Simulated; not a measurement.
# Cu4BaAs2, r2SCAN: a self-consistent calculation at fixed positions

Program: an electronic-structure code (development build), plane waves with its own PAW datasets. The cell is strained, with displaced atoms. It was generated, and needn't be a real material.

## Input

Lengths are in Å, energies in eV and positions fractional. Keys for the starting density, mixing and convergence are left out.

```yaml
crystal:
  lattice:
    - [2.09043, 3.553214, 0.032917]
    - [-2.146343, 3.585495, 0.040934]
    - [0.003189, -2.297413, 8.090399]
  atoms:
    - { symbol: Cu, position: [0.125931, 0.20608, 0.429574] }
    - { symbol: Cu, position: [0.877765, 0.78872, 0.534156] }
    - { symbol: Cu, position: [0.446949, 0.473809, 0.336262] }
    - { symbol: Cu, position: [0.598192, 0.477686, 0.668583] }
    - { symbol: Ba, position: [0.958681, 0.98372, 0.984596] }
    - { symbol: As, position: [0.215514, 0.172831, 0.736635] }
    - { symbol: As, position: [0.727216, 0.761147, 0.24949] }
kpoints:
  mp_grid: { grid: [5, 5, 3], shift: [0.5, 0.0, 0.0] }
magnetization:
  spin_polarized: false
scf:
  occupations: { method: fermi_dirac }
  lower_state_search: "off"
hamiltonian:
  pseudopotentials: { kind: paw }
  xc: r2scan
basis:
  ecutwfc: 500
```

## Result

- Free energy: -42220.5706 eV per cell, -6031.5101 eV per atom (its zero depends on the PAW datasets)
- Energy extrapolated to zero smearing: -42220.5400 eV per cell
- Valence electrons: 116
- k-points at the start of the run: 38
- Spin: not polarised

Electrons near each atom are the smooth valence density's integral over a sphere (radii in Å: Cu 1.40, Ba 1.40, As 1.40). The spheres may overlap, only waves up to 11 Å⁻¹ are summed, and the values aren't ionic charges.

| Atom | Electrons |
|---|---|
| Cu 1 | 18.75 |
| Cu 2 | 18.80 |
| Cu 3 | 18.75 |
| Cu 4 | 18.77 |
| Ba 5 | 7.47 |
| As 6 | 14.37 |
| As 7 | 14.32 |

Long-wave Fourier components of the smooth valence density, as its integral over the cell times exp(-iG·r), in electrons:

| h k l | d, Å | Re | Im |
|---|---|---|---|
| 0 0 1 | 8.114 | -45.4 | -2.88 |
| 0 0 2 | 4.057 | -9.49 | 5.28 |
| 0 1 0 | 3.634 | -12.4 | -2.91 |
| 1 0 0 | 3.583 | -0.08 | 5.01 |
| 1 1 -1 | 3.520 | -4.60 | -4.08 |
| 0 1 -1 | 3.499 | 1.01 | -1.03 |
| 1 0 -1 | 3.462 | -5.38 | -3.85 |
| 1 1 0 | 3.443 | -3.41 | -6.16 |
| 0 1 1 | 3.160 | 21.1 | 5.56 |
| 1 0 1 | 3.120 | -1.50 | 2.89 |
| 1 1 -2 | 3.051 | -4.96 | 12.5 |
| 0 1 -2 | 2.910 | 2.07 | 4.13 |
| 1 1 1 | 2.906 | 13.4 | 4.90 |
| 1 0 -2 | 2.894 | 8.94 | -0.77 |

This state isn't known to be the ground state.
